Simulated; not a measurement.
# NiTa, HSE06: a self-consistent calculation at fixed positions

Program: an electronic-structure code (development build), plane waves with its own PAW datasets. The cell is a crystal's, with a point defect. It was generated, and needn't be a real material.

## Input

Lengths are in Å, energies in eV and positions fractional. Keys for the starting density, mixing and convergence are left out.

```yaml
crystal:
  lattice:
    - [-0.008019, 2.598569, 2.565263]
    - [2.507897, 0.090741, 2.466503]
    - [2.583206, 2.57512, 0.015431]
  atoms:
    - { symbol: Ni, position: [0.066697, 0.067634, 0.988076] }
    - { symbol: Ta, position: [0.577236, 0.570115, 0.388386] }
kpoints:
  mp_grid: { grid: [4, 4, 4], shift: [0, 0, 0] }
magnetization:
  spin_polarized: false
scf:
  occupations: { method: fermi_dirac }
hamiltonian:
  pseudopotentials: { kind: paw }
  xc: hse06
basis:
  ecutwfc: 420
```

## Result

The hybrid ran on the mesh above. Its free energy and density were then corrected to a 6×6×6 mesh, by adding the change that a PBE run showed between the two meshes.

- Free energy: -15769.2131 eV per cell, -7884.6065 eV per atom (its zero depends on the PAW datasets)
- Valence electrons: 31
- k-points at the start of the run: 36
- Spin: not polarised

Electrons near each atom are the smooth valence density's integral over a sphere (radii in Å: Ni 1.38, Ta 1.40). The spheres may overlap, only waves up to 11 Å⁻¹ are summed, and the values aren't ionic charges.

| Atom | Electrons |
|---|---|
| Ni 1 | 18.27 |
| Ta 2 | 11.10 |

Long-wave Fourier components of the smooth valence density, as its integral over the cell times exp(-iG·r), in electrons:

| h k l | d, Å | Re | Im |
|---|---|---|---|
| 1 0 0 | 2.975 | 6.78 | -2.55 |
| 1 1 1 | 2.961 | 3.53 | -8.09 |
| 0 0 1 | 2.937 | 8.72 | -3.12 |
| 0 1 0 | 2.822 | 6.70 | -2.93 |
| 0 1 1 | 2.548 | 16.7 | -3.01 |
| 1 0 1 | 2.539 | 16.7 | -3.15 |
| 1 1 0 | 2.505 | 11.2 | -13.2 |
| 2 1 1 | 1.826 | 5.72 | -10.8 |
| 1 1 2 | 1.824 | 9.90 | -4.87 |
| 1 0 -1 | 1.817 | 9.49 | -7.12 |
| 1 -1 0 | 1.774 | 12.0 | -0.06 |
| 1 2 1 | 1.757 | 5.43 | -10.2 |
| 0 1 -1 | 1.744 | 9.15 | -6.71 |
| 2 1 2 | 1.556 | 1.76 | -7.28 |

This state isn't known to be the ground state.
